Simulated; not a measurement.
# F4K2Cu, PBE: a self-consistent calculation at fixed positions

Program: an electronic-structure code (development build), plane waves with its own PAW datasets. The cell is strained, with displaced atoms. It was generated, and needn't be a real material.

## Input

Lengths are in Å, energies in eV and positions fractional. Keys for the starting density, mixing and convergence are left out.

```yaml
crystal:
  lattice:
    - [-0.040628, 4.151296, 0.021832]
    - [4.19373, -0.040628, 0.033194]
    - [2.025604, 2.021825, -6.545261]
  atoms:
    - { symbol: F, position: [0.032287, 0.479776, 0.98511] }
    - { symbol: F, position: [0.515375, 0.036354, 0.963332] }
    - { symbol: K, position: [0.362225, 0.334342, 0.283399] }
    - { symbol: K, position: [0.644895, 0.6478, 0.706016] }
    - { symbol: Cu, position: [0.016048, 0.992834, 0.006466] }
    - { symbol: F, position: [0.196416, 0.106935, 0.702002] }
    - { symbol: F, position: [0.834369, 0.857572, 0.319748] }
kpoints:
  mp_grid: { grid: [5, 5, 3], shift: [0.5, 0.5, 0.5] }
magnetization:
  spin_polarized: true
  magnetic_field: -17.63
scf:
  occupations: { method: fermi_dirac }
hamiltonian:
  pseudopotentials: { kind: paw }
  xc: pbe
basis:
  ecutwfc: 420
```

## Result

- Free energy: -12938.7136 eV per cell, -1848.3877 eV per atom (its zero depends on the PAW datasets)
- Energy extrapolated to zero smearing: -12938.6869 eV per cell
- Valence electrons: 65
- k-points at the start of the run: 38
- Spin: collinear
- Total spin moment of the cell: about -1.0 μB

Electrons near each atom are the smooth valence density's integral over a sphere (radii in Å: F 0.96, K 1.40, Cu 1.40). The spheres may overlap, only waves up to 11 Å⁻¹ are summed, and the values aren't ionic charges. The spin moments are the program's own, from other spheres that don't overlap.

| Atom | Electrons | Spin moment, μB |
|---|---|---|
| F 1 | 6.69 | -0.08 |
| F 2 | 6.69 | -0.08 |
| K 3 | 7.80 | 0.00 |
| K 4 | 7.84 | 0.00 |
| Cu 5 | 18.53 | -0.71 |
| F 6 | 6.68 | -0.08 |
| F 7 | 6.67 | -0.05 |

Long-wave Fourier components of the smooth valence density, as its integral over the cell times exp(-iG·r), in electrons:

| h k l | d, Å | Re | Im |
|---|---|---|---|
| 0 0 1 | 6.572 | 22.4 | 1.73 |
| 0 1 0 | 4.013 | 17.7 | -0.87 |
| 0 1 1 | 3.976 | 12.6 | -1.83 |
| 1 0 0 | 3.970 | 13.0 | -2.55 |
| 1 0 1 | 3.946 | 16.8 | -5.26 |
| 0 0 2 | 3.286 | 7.53 | 2.89 |
| 0 1 -1 | 3.053 | 13.5 | -3.00 |
| 1 0 -1 | 3.029 | 12.6 | -0.89 |
| 0 1 2 | 3.006 | 12.3 | 0.39 |
| 1 0 2 | 2.997 | 13.9 | -1.91 |
| 1 -1 0 | 2.979 | 23.7 | -3.95 |
| 1 1 1 | 2.921 | 24.1 | -0.87 |
| 1 -1 1 | 2.717 | 0.33 | -2.98 |
| 1 -1 -1 | 2.710 | -4.44 | 2.31 |

This state isn't known to be the ground state.
